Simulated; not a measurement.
# S6B2Tl2, PBEsol: a self-consistent calculation at fixed positions

Program: an electronic-structure code (development build), plane waves with its own PAW datasets. The cell is a known structure type with other elements put in, at an estimated volume. It was generated, and needn't be a real material.

## Input

Lengths are in Å, energies in eV and positions fractional. Keys for the starting density, mixing and convergence are left out.

```yaml
crystal:
  lattice:
    - [-2.71441, 0.0, 6.131201]
    - [5.880391, 0.0, 0.0]
    - [1.582991, 5.773869, 3.065601]
  atoms:
    - { symbol: S, position: [0.07831, 0.09689, 0.86722] }
    - { symbol: S, position: [0.94553, 0.46411, 0.13278] }
    - { symbol: B, position: [0.7241, 0.8051, 0.0478] }
    - { symbol: B, position: [0.7719, 0.3529, 0.9522] }
    - { symbol: S, position: [0.51661, 0.96001, 0.10538] }
    - { symbol: S, position: [0.62199, 0.56539, 0.89462] }
    - { symbol: S, position: [0.69343, 0.57983, 0.33474] }
    - { symbol: S, position: [0.02817, 0.41457, 0.66526] }
    - { symbol: Tl, position: [0.11348, 0.0855, 0.35108] }
    - { symbol: Tl, position: [0.46456, 0.93658, 0.64892] }
kpoints:
  mp_grid: { grid: [4, 4, 3], shift: [0.5, 0.0, 0.5] }
magnetization:
  spin_polarized: false
scf:
  occupations: { method: fermi_dirac }
  lower_state_search: "off"
hamiltonian:
  pseudopotentials: { kind: paw }
  xc: pbesol
basis:
  ecutwfc: 420
```

## Result

- Free energy: -28209.5091 eV per cell, -2820.9509 eV per atom (its zero depends on the PAW datasets)
- Energy extrapolated to zero smearing: -28209.5086 eV per cell
- Valence electrons: 68
- k-points at the start of the run: 24
- Spin: not polarised

Electrons near each atom are the smooth valence density's integral over a sphere (radii in Å: S 1.32, B 1.15, Tl 1.40). The spheres may overlap, only waves up to 11 Å⁻¹ are summed, and the values aren't ionic charges.

| Atom | Electrons |
|---|---|
| S 1 | 5.30 |
| S 2 | 5.30 |
| B 3 | 3.09 |
| B 4 | 3.09 |
| S 5 | 5.47 |
| S 6 | 5.47 |
| S 7 | 5.31 |
| S 8 | 5.31 |
| Tl 9 | 11.15 |
| Tl 10 | 11.15 |

Long-wave Fourier components of the smooth valence density, as the integral over the cell of the density times exp(-iG·r), in electrons:

| h k l | d, Å | Re | Im |
|---|---|---|---|
| 0 0 1 | 5.774 | 1.02 | 0.00 |
| 1 0 0 | 5.415 | 1.01 | 2.02 |
| 1 0 1 | 5.415 | 1.01 | 2.02 |
| 0 1 0 | 4.875 | 9.16 | -1.66 |
| 0 1 1 | 4.875 | -9.16 | 1.66 |
| 1 -1 -1 | 3.874 | 4.98 | 9.77 |
| 1 -1 1 | 3.874 | -4.98 | -9.77 |
| 1 0 -1 | 3.260 | -1.31 | 13.6 |
| 1 0 2 | 3.260 | -1.31 | 13.6 |
| 2 -1 0 | 3.172 | 12.1 | -1.61 |
| 2 -1 1 | 3.172 | -12.1 | 1.61 |
| 0 1 2 | 3.130 | 3.94 | -0.34 |
| 0 1 -1 | 3.130 | -3.94 | 0.34 |
| 2 0 1 | 3.066 | -7.36 | 6.77 |

This state isn't known to be the ground state.
